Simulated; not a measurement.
# O4C4HLi2, a composed functional: a self-consistent calculation at fixed positions

Program: an electronic-structure code (development build), plane waves with its own PAW datasets. The cell is a crystal's, with a point defect. It was generated, and needn't be a real material.

## Input

Lengths are in Å, energies in eV and positions fractional. Keys for the starting density, mixing and convergence are left out.

```yaml
crystal:
  lattice:
    - [3.249325, 0.038749, 0.049274]
    - [0.997688, 4.778343, 0.074386]
    - [0.555451, 1.727948, 7.271287]
  atoms:
    - { symbol: O, position: [0.906087, 0.790462, 0.725283] }
    - { symbol: O, position: [0.109765, 0.196405, 0.275097] }
    - { symbol: O, position: [0.603176, 0.260134, 0.637506] }
    - { symbol: O, position: [0.401497, 0.715421, 0.358502] }
    - { symbol: C, position: [0.816815, 0.057766, 0.751016] }
    - { symbol: C, position: [0.191182, 0.932951, 0.255605] }
    - { symbol: C, position: [0.887989, 0.117209, 0.929866] }
    - { symbol: C, position: [0.110802, 0.911157, 0.06032] }
    - { symbol: H, position: [0.139239, 0.690345, 0.053189] }
    - { symbol: Li, position: [0.457571, 0.680753, 0.62933] }
    - { symbol: Li, position: [0.536331, 0.34213, 0.360765] }
kpoints:
  mp_grid: { grid: [6, 4, 3], shift: [0.0, 0.0, 0.5] }
magnetization:
  spin_polarized: false
scf:
  occupations: { method: fermi_dirac, width: 0.0281 }
  lower_state_search: "off"
hamiltonian:
  pseudopotentials: { kind: paw }
  xc:
    exchange: { pbe: { weight: 1.0, kappa: 0.467, mu: 0.1849 } }
    correlation: pbesol
basis:
  ecutwfc: 420
```

## Result

- Free energy: -3675.1962 eV per cell, -334.1087 eV per atom (its zero depends on the PAW datasets)
- Energy extrapolated to zero smearing: -3675.1904 eV per cell
- Valence electrons: 47
- k-points at the start of the run: 38
- Spin: not polarised

Electrons near each atom are the smooth valence density's integral over a sphere (radii in Å: O 0.95, C 1.06, H 0.66, Li 1.40). The spheres may overlap, only waves up to 11 Å⁻¹ are summed, and the values aren't ionic charges.

| Atom | Electrons |
|---|---|
| O 1 | 5.85 |
| O 2 | 5.91 |
| O 3 | 5.96 |
| O 4 | 6.00 |
| C 5 | 5.39 |
| C 6 | 5.46 |
| C 7 | 4.21 |
| C 8 | 4.56 |
| H 9 | 0.86 |
| Li 10 | 3.65 |
| Li 11 | 3.94 |

Long-wave Fourier components of the smooth valence density, as its integral over the cell times exp(-iG·r), in electrons:

| h k l | d, Å | Re | Im |
|---|---|---|---|
| 0 0 1 | 7.240 | -5.23 | -0.28 |
| 0 1 0 | 4.624 | 9.42 | 0.59 |
| 0 1 1 | 4.413 | 4.99 | 0.87 |
| 0 0 2 | 3.620 | -12.2 | -0.05 |
| 0 1 -1 | 3.528 | 6.52 | -0.26 |
| 0 1 2 | 3.260 | -4.01 | -0.42 |
| 1 0 0 | 3.171 | 2.07 | -0.90 |
| 1 0 1 | 2.946 | -4.17 | 0.10 |
| 1 1 0 | 2.900 | 13.3 | 0.44 |
| 1 1 1 | 2.885 | -14.4 | -0.35 |
| 1 0 -1 | 2.864 | 22.5 | -0.87 |
| 0 1 -2 | 2.564 | -2.46 | 0.69 |
| 1 1 -1 | 2.533 | 11.1 | 0.50 |
| 1 1 2 | 2.504 | 7.02 | 0.53 |

This state isn't known to be the ground state.
